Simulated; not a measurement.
# RbHgN3O6, a composed functional: a self-consistent calculation at fixed positions

Program: an electronic-structure code (development build), plane waves with its own PAW datasets. The cell is strained, with displaced atoms. It was generated, and needn't be a real material.

## Input

Lengths are in Å, energies in eV and positions fractional. Keys for the starting density, mixing and convergence are left out.

```yaml
crystal:
  lattice:
    - [5.604867, -0.000623, 0.003079]
    - [-0.000623, 5.605209, 0.000122]
    - [0.003079, 0.000122, 5.602151]
  atoms:
    - { symbol: Rb, position: [0.980979, 0.997121, 0.00073] }
    - { symbol: Hg, position: [0.51393, 0.479111, 0.509253] }
    - { symbol: "N", position: [0.989529, 0.487366, 0.496259] }
    - { symbol: "N", position: [0.495738, 0.984491, 0.492606] }
    - { symbol: "N", position: [0.487902, 0.504755, 0.980927] }
    - { symbol: O, position: [0.999183, 0.222149, 0.524035] }
    - { symbol: O, position: [0.020068, 0.766131, 0.49053] }
    - { symbol: O, position: [0.498847, 0.00324, 0.249039] }
    - { symbol: O, position: [0.513207, 0.993406, 0.754004] }
    - { symbol: O, position: [0.233732, 0.514308, 0.00066] }
    - { symbol: O, position: [0.74048, 0.497047, 0.997609] }
kpoints:
  mp_grid: { grid: [3, 3, 3], shift: [0.5, 0.0, 0.5] }
magnetization:
  spin_polarized: false
scf:
  occupations: { method: fermi_dirac }
  lower_state_search: "off"
hamiltonian:
  pseudopotentials: { kind: paw }
  xc:
    exchange: { pbe: { weight: 1.0, kappa: 0.485, mu: 0.2443 } }
    correlation: pbesol
basis:
  ecutwfc: 420
```

## Result

- Free energy: -21666.3222 eV per cell, -1969.6657 eV per atom (its zero depends on the PAW datasets)
- Energy extrapolated to zero smearing: -21666.0781 eV per cell
- Valence electrons: 80
- k-points at the start of the run: 14
- Spin: not polarised

Electrons near each atom are the smooth valence density's integral over a sphere (radii in Å: Rb 1.40, Hg 1.40, N 1.02, O 0.95). The spheres may overlap, only waves up to 11 Å⁻¹ are summed, and the values aren't ionic charges.

| Atom | Electrons |
|---|---|
| Rb 1 | 7.43 |
| Hg 2 | 18.42 |
| N 3 | 4.60 |
| N 4 | 4.97 |
| N 5 | 4.94 |
| O 6 | 5.43 |
| O 7 | 5.35 |
| O 8 | 5.57 |
| O 9 | 5.44 |
| O 10 | 5.48 |
| O 11 | 5.50 |

Long-wave Fourier components of the smooth valence density, as its integral over the cell times exp(-iG·r), in electrons:

| h k l | d, Å | Re | Im |
|---|---|---|---|
| 0 1 0 | 5.605 | -13.0 | -1.31 |
| 1 0 0 | 5.605 | -14.2 | 1.92 |
| 0 0 1 | 5.602 | -14.5 | 1.78 |
| 1 0 1 | 3.965 | 6.33 | -1.33 |
| 1 -1 0 | 3.964 | 6.57 | -1.74 |
| 1 1 0 | 3.963 | 9.34 | 0.76 |
| 0 1 1 | 3.962 | 6.54 | 0.96 |
| 0 1 -1 | 3.962 | 4.85 | 3.62 |
| 1 0 -1 | 3.960 | 7.54 | 0.46 |
| 1 -1 1 | 3.237 | -1.55 | 5.08 |
| 1 1 1 | 3.236 | 0.10 | 2.73 |
| 1 -1 -1 | 3.235 | 1.27 | 1.89 |
| 1 1 -1 | 3.234 | -1.52 | -0.30 |
| 0 2 0 | 2.803 | 31.9 | 3.09 |

This state isn't known to be the ground state.
